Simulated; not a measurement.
# F6Mo2, PBE +U: a self-consistent calculation at fixed positions

Program: an electronic-structure code (development build), plane waves with its own PAW datasets. The cell is a known structure type with other elements put in, at an estimated volume. It was generated, and needn't be a real material.

## Input

Lengths are in Å, energies in eV and positions fractional. Keys for the starting density, mixing and convergence are left out.

```yaml
crystal:
  lattice:
    - [5.474167, 0.0, 0.0]
    - [-2.737083, 4.740769, 0.0]
    - [-2.737083, 1.580253, 4.581152]
  symmetry: { detect: false, time_reversal: true }
  atoms:
    - { symbol: F, position: [0.8103, 0.75, 0.75] }
    - { symbol: F, position: [0.25, 0.3103, 0.75] }
    - { symbol: F, position: [0.6897, 0.1897, 0.75] }
    - { symbol: F, position: [0.1897, 0.25, 0.25] }
    - { symbol: F, position: [0.75, 0.6897, 0.25] }
    - { symbol: F, position: [0.3103, 0.8103, 0.25] }
    - { symbol: Mo, position: [0.0, 0.0, 0.0], spin: 2.0 }
    - { symbol: Mo, position: [0.5, 0.5, 0.5], spin: 2.0 }
kpoints:
  mp_grid: { grid: [4, 4, 4], shift: [0.0, 0.0, 0.5] }
magnetization:
  spin_polarized: true
scf:
  occupations: { method: fermi_dirac }
  lower_state_search: standard
hamiltonian:
  pseudopotentials: { kind: paw }
  xc: pbe
  hubbard:
    projectors: all-electron-ortho-atomic
    sites: [{ species: Mo, l: d, u_eff: 1.97 }]
    double_counting: amf
basis:
  ecutwfc: 420
```

## Result

- Free energy: -14764.1002 eV per cell, -1845.5125 eV per atom (its zero depends on the PAW datasets)
- Energy extrapolated to zero smearing: -14764.1002 eV per cell
- Valence electrons: 70
- k-points at the start of the run: 32
- Spin: collinear
- Total spin moment of the cell: about 0.0 μB

Electrons near each atom are the smooth valence density's integral over a sphere (radii in Å: F 0.96, Mo 1.40). The spheres may overlap, only waves up to 11 Å⁻¹ are summed, and the values aren't ionic charges. The spin moments are the program's own, from other spheres that don't overlap.

| Atom | Electrons | Spin moment, μB |
|---|---|---|
| F 1 | 6.80 | 0.00 |
| F 2 | 6.80 | 0.00 |
| F 3 | 6.80 | 0.00 |
| F 4 | 6.80 | 0.00 |
| F 5 | 6.80 | 0.00 |
| F 6 | 6.80 | 0.00 |
| Mo 7 | 13.16 | -1.45 |
| Mo 8 | 13.16 | 1.45 |

Long-wave Fourier components of the smooth valence density, as its integral over the cell times exp(-iG·r), in electrons:

| h k l | d, Å | Re | Im |
|---|---|---|---|
| 1 0 -1 | 3.902 | 29.2 | 0.00 |
| 1 -1 0 | 3.902 | 29.2 | 0.00 |
| 0 1 1 | 3.902 | 29.2 | 0.00 |
| 0 1 -1 | 2.782 | 5.17 | 0.00 |
| 1 0 1 | 2.782 | 5.17 | 0.00 |
| 1 -1 -2 | 2.782 | 5.17 | 0.00 |
| 1 1 0 | 2.737 | 2.19 | 0.00 |
| 1 -2 -1 | 2.737 | 2.19 | 0.00 |
| 2 -1 -1 | 2.737 | 2.19 | 0.00 |
| 1 1 -1 | 2.350 | 13.3 | 0.00 |
| 1 -2 0 | 2.350 | -13.3 | 0.00 |
| 2 -1 0 | 2.350 | 13.3 | 0.00 |
| 2 -1 -2 | 2.350 | -13.3 | 0.00 |
| 1 1 1 | 2.350 | -13.3 | 0.00 |

This state isn't known to be the ground state.
